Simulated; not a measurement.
# YbAu2, a composed functional: a self-consistent calculation at fixed positions

Program: an electronic-structure code (development build), plane waves with its own PAW datasets. The cell is strained, with displaced atoms. It was generated, and needn't be a real material.

## Input

Lengths are in Å, energies in eV and positions fractional. Keys for the starting density, mixing and convergence are left out.

```yaml
crystal:
  lattice:
    - [0.01272, 3.710427, 0.000514]
    - [3.687015, 0.01272, 0.010675]
    - [1.836794, 1.860944, -4.393235]
  atoms:
    - { symbol: Yb, position: [0.97873, 0.940726, 0.029494] }
    - { symbol: Au, position: [0.290901, 0.301541, 0.345659] }
    - { symbol: Au, position: [0.64304, 0.636991, 0.647943] }
kpoints:
  mp_grid: { grid: [3, 3, 3], shift: [0, 0, 0] }
magnetization:
  spin_polarized: false
scf:
  occupations: { method: fermi_dirac, width: 0.1031 }
hamiltonian:
  pseudopotentials: { kind: paw }
  xc:
    exchange: hjs_pbesol
    correlation: pbesol
    exx: { coeff: 0.225, omega: 0.202 }
basis:
  ecutwfc: 420
```

## Result

The hybrid ran on the mesh above. Its free energy and density were then corrected to a 5×5×4 mesh, by adding the change that a PBEsol run showed between the two meshes.

- Free energy: -39790.0810 eV per cell, -13263.3603 eV per atom (its zero depends on the PAW datasets)
- Valence electrons: 62
- k-points at the start of the run: 14
- Spin: not polarised

Electrons near each atom are the smooth valence density's integral over a sphere (radii in Å: Yb 1.40, Au 1.40). The spheres may overlap, only waves up to 11 Å⁻¹ are summed, and the values aren't ionic charges.

| Atom | Electrons |
|---|---|
| Yb 1 | 22.24 |
| Au 2 | 17.94 |
| Au 3 | 17.92 |

Long-wave Fourier components of the smooth valence density, as the integral over the cell of the density times exp(-iG·r), in electrons:

| h k l | d, Å | Re | Im |
|---|---|---|---|
| 0 0 1 | 4.399 | 1.86 | -3.99 |
| 1 0 0 | 3.419 | 6.14 | -0.04 |
| 1 0 1 | 3.418 | 5.85 | -3.68 |
| 0 1 0 | 3.408 | 3.86 | 3.99 |
| 0 1 1 | 3.393 | 6.72 | 0.97 |
| 1 1 1 | 2.624 | 33.1 | 13.2 |
| 1 -1 0 | 2.606 | 35.0 | -3.27 |
| 0 1 -1 | 2.302 | 28.7 | 10.2 |
| 1 0 -1 | 2.301 | 29.9 | 7.48 |
| 1 0 2 | 2.300 | 30.1 | 1.05 |
| 0 1 2 | 2.288 | 30.2 | 3.98 |
| 1 1 0 | 2.258 | 3.12 | 2.88 |
| 1 1 2 | 2.249 | 4.07 | -2.57 |
| 1 -1 1 | 2.246 | 3.19 | -5.86 |

This state isn't known to be the ground state.
